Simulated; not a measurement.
# C2H4Br2O2, a composed functional: a self-consistent calculation at fixed positions

Program: an electronic-structure code (development build), plane waves with its own PAW datasets. The cell is a known structure type with other elements put in, at an estimated volume. It was generated, and needn't be a real material.

## Input

Lengths are in Å, energies in eV and positions fractional. Keys for the starting density, mixing and convergence are left out.

```yaml
crystal:
  lattice:
    - [6.723363, 0.0, 0.0]
    - [0.0, 4.120588, 0.0]
    - [-1.558267, 0.0, 4.738115]
  atoms:
    - { symbol: C, position: [0.1916, 0.8602, 0.3506] }
    - { symbol: C, position: [0.8084, 0.3602, 0.6494] }
    - { symbol: H, position: [0.15, 0.6089, 0.292] }
    - { symbol: H, position: [0.85, 0.1089, 0.708] }
    - { symbol: H, position: [0.265, 0.894, 0.572] }
    - { symbol: H, position: [0.735, 0.394, 0.428] }
    - { symbol: Br, position: [0.3661, 0.9939, 0.1699] }
    - { symbol: Br, position: [0.6339, 0.4939, 0.8301] }
    - { symbol: O, position: [0.014, 0.0425, 0.2628] }
    - { symbol: O, position: [0.986, 0.5425, 0.7372] }
kpoints:
  mp_grid: { grid: [2, 3, 3], shift: [0, 0, 0] }
magnetization:
  spin_polarized: false
scf:
  occupations: { method: fermi_dirac }
hamiltonian:
  pseudopotentials: { kind: paw }
  xc:
    exchange: pbe
    correlation: pbe
    exx: { coeff: 0.494, omega: 0.325 }
basis:
  ecutwfc: 420
```

## Result

The hybrid ran on the mesh above. Its free energy and density were then corrected to a 3×5×4 mesh, by adding the change that a PBE run showed between the two meshes.

- Free energy: -7264.8248 eV per cell, -726.4825 eV per atom (its zero depends on the PAW datasets)
- Valence electrons: 38
- k-points at the start of the run: 8
- Spin: not polarised

Electrons near each atom are the smooth valence density's integral over a sphere (radii in Å: C 1.06, H 0.66, Br 1.40, O 0.95). The spheres may overlap, only waves up to 11 Å⁻¹ are summed, and the values aren't ionic charges.

| Atom | Electrons |
|---|---|
| C 1 | 4.92 |
| C 2 | 4.92 |
| H 3 | 0.83 |
| H 4 | 0.83 |
| H 5 | 0.89 |
| H 6 | 0.89 |
| Br 7 | 6.41 |
| Br 8 | 6.41 |
| O 9 | 5.69 |
| O 10 | 5.69 |

Long-wave Fourier components of the smooth valence density, as its integral over the cell times exp(-iG·r), in electrons:

| h k l | d, Å | Re | Im |
|---|---|---|---|
| 1 0 0 | 6.387 | 7.01 | 0.00 |
| 0 0 1 | 4.738 | -1.72 | 0.00 |
| 1 0 -1 | 4.545 | 6.86 | 0.00 |
| 1 1 0 | 3.462 | 5.24 | -9.20 |
| 1 -1 0 | 3.462 | -5.24 | -9.20 |
| 1 0 1 | 3.339 | -13.2 | 0.00 |
| 2 0 0 | 3.193 | 3.08 | 0.00 |
| 2 0 -1 | 3.142 | 1.98 | 0.00 |
| 0 1 1 | 3.109 | 1.14 | -14.9 |
| 0 1 -1 | 3.109 | -1.14 | 14.9 |
| 1 1 -1 | 3.053 | -1.78 | 5.65 |
| 1 -1 -1 | 3.053 | 1.78 | 5.65 |
| 1 1 1 | 2.594 | -3.44 | -4.88 |
| 1 -1 1 | 2.594 | 3.44 | -4.88 |

This state isn't known to be the ground state.
